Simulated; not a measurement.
# IrCd2Sb2, r2SCAN: a self-consistent calculation at fixed positions

Program: an electronic-structure code (development build), plane waves with its own PAW datasets. The cell is a known structure type with other elements put in, then strained and with its atoms displaced. It was generated, and needn't be a real material.

## Input

Lengths are in Å, energies in eV and positions fractional. Keys for the starting density, mixing and convergence are left out.

```yaml
crystal:
  lattice:
    - [2.315235, 4.005285, 0.002381]
    - [-2.317786, 4.006758, -0.00633]
    - [0.014471, -0.003787, 7.666527]
  atoms:
    - { symbol: Ir, position: [0.02944, 0.972537, 0.992687] }
    - { symbol: Cd, position: [0.35618, 0.347718, 0.617251] }
    - { symbol: Cd, position: [0.644009, 0.681254, 0.379286] }
    - { symbol: Sb, position: [0.327746, 0.316627, 0.244254] }
    - { symbol: Sb, position: [0.660322, 0.658089, 0.749386] }
kpoints:
  mp_grid: { grid: [5, 5, 3], shift: [0.5, 0.0, 0.0] }
magnetization:
  spin_polarized: false
scf:
  occupations: { method: fermi_dirac }
  lower_state_search: "off"
hamiltonian:
  pseudopotentials: { kind: paw }
  xc: r2scan
basis:
  ecutwfc: 500
```

## Result

- Free energy: -41479.4097 eV per cell, -8295.8819 eV per atom (its zero depends on the PAW datasets)
- Energy extrapolated to zero smearing: -41479.3493 eV per cell
- Valence electrons: 87
- k-points at the start of the run: 38
- Spin: not polarised

Electrons near each atom are the smooth valence density's integral over a sphere (radii in Å: Ir 1.40, Cd 1.40, Sb 1.40). The spheres may overlap, only waves up to 11 Å⁻¹ are summed, and the values aren't ionic charges.

| Atom | Electrons |
|---|---|
| Ir 1 | 15.43 |
| Cd 2 | 18.77 |
| Cd 3 | 18.76 |
| Sb 4 | 13.04 |
| Sb 5 | 13.06 |

Long-wave Fourier components of the smooth valence density, as its integral over the cell times exp(-iG·r), in electrons:

| h k l | d, Å | Re | Im |
|---|---|---|---|
| 0 0 1 | 7.667 | -11.2 | 0.42 |
| 0 1 0 | 4.012 | -13.7 | 2.75 |
| 1 0 0 | 4.010 | -18.1 | -2.71 |
| 1 1 0 | 4.006 | -10.4 | -0.42 |
| 0 0 2 | 3.833 | -6.64 | 0.34 |
| 0 1 -1 | 3.560 | 22.3 | 3.17 |
| 1 0 1 | 3.557 | 23.2 | -2.34 |
| 1 1 -1 | 3.552 | 20.9 | -5.14 |
| 0 1 1 | 3.549 | 21.8 | -1.53 |
| 1 1 1 | 3.549 | 17.7 | 3.56 |
| 1 0 -1 | 3.549 | 26.0 | -2.32 |
| 0 1 -2 | 2.777 | 38.2 | -1.32 |
| 1 0 2 | 2.775 | -4.15 | -0.71 |
| 1 1 -2 | 2.771 | -6.84 | 2.41 |

This state isn't known to be the ground state.
